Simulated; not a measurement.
# Y2Ge2Ti2, PBE: a self-consistent calculation at fixed positions

Program: an electronic-structure code (development build), plane waves with its own PAW datasets. The cell is disordered. It was generated, and needn't be a real material.

## Input

Lengths are in Å, energies in eV and positions fractional. Keys for the starting density, mixing and convergence are left out.

```yaml
crystal:
  lattice:
    - [5.432114, 0.303935, -0.119887]
    - [-0.674809, 4.983788, 0.109231]
    - [0.013245, 0.364358, 5.033665]
  atoms:
    - { symbol: "Y", position: [0.075534, 0.01832, 0.88044] }
    - { symbol: "Y", position: [0.308184, 0.596316, 0.483912] }
    - { symbol: Ge, position: [0.612336, 0.028924, 0.636383] }
    - { symbol: Ge, position: [0.891265, 0.436844, 0.216157] }
    - { symbol: Ti, position: [0.57555, 0.042723, 0.134865] }
    - { symbol: Ti, position: [0.801514, 0.511666, 0.712826] }
kpoints:
  mp_grid: { grid: [4, 4, 4], shift: [0.0, 0.0, 0.0] }
magnetization:
  spin_polarized: false
scf:
  occupations: { method: fermi_dirac }
  lower_state_search: "off"
hamiltonian:
  pseudopotentials: { kind: paw }
  xc: pbe
basis:
  ecutwfc: 420
```

## Result

- Free energy: -21286.4391 eV per cell, -3547.7399 eV per atom (its zero depends on the PAW datasets)
- Energy extrapolated to zero smearing: -21286.3030 eV per cell
- Valence electrons: 74
- k-points at the start of the run: 36
- Spin: not polarised

Electrons near each atom are the smooth valence density's integral over a sphere (radii in Å: Y 1.40, Ge 1.40, Ti 1.40). The spheres may overlap, only waves up to 11 Å⁻¹ are summed, and the values aren't ionic charges.

| Atom | Electrons |
|---|---|
| Y 1 | 8.99 |
| Y 2 | 9.01 |
| Ge 3 | 13.28 |
| Ge 4 | 13.09 |
| Ti 5 | 10.92 |
| Ti 6 | 10.98 |

Long-wave Fourier components of the smooth valence density, as its integral over the cell times exp(-iG·r), in electrons:

| h k l | d, Å | Re | Im |
|---|---|---|---|
| 1 0 0 | 5.425 | -1.05 | 18.2 |
| 0 0 1 | 5.025 | -3.25 | 4.27 |
| 0 1 0 | 4.994 | 1.77 | -5.04 |
| 1 -1 0 | 3.826 | -26.1 | -0.02 |
| 0 1 1 | 3.717 | 4.27 | 2.90 |
| 1 0 -1 | 3.701 | 10.2 | 3.41 |
| 1 0 1 | 3.672 | 5.85 | -0.63 |
| 1 1 0 | 3.539 | -10.6 | -3.08 |
| 0 1 -1 | 3.390 | 11.2 | -13.2 |
| 1 -1 -1 | 3.162 | 0.76 | -18.1 |
| 1 1 1 | 2.979 | -2.45 | -3.29 |
| 1 -1 1 | 2.938 | 7.23 | 2.18 |
| 1 1 -1 | 2.815 | 1.09 | -9.97 |
| 2 0 0 | 2.712 | 1.18 | -2.16 |

This state isn't known to be the ground state.
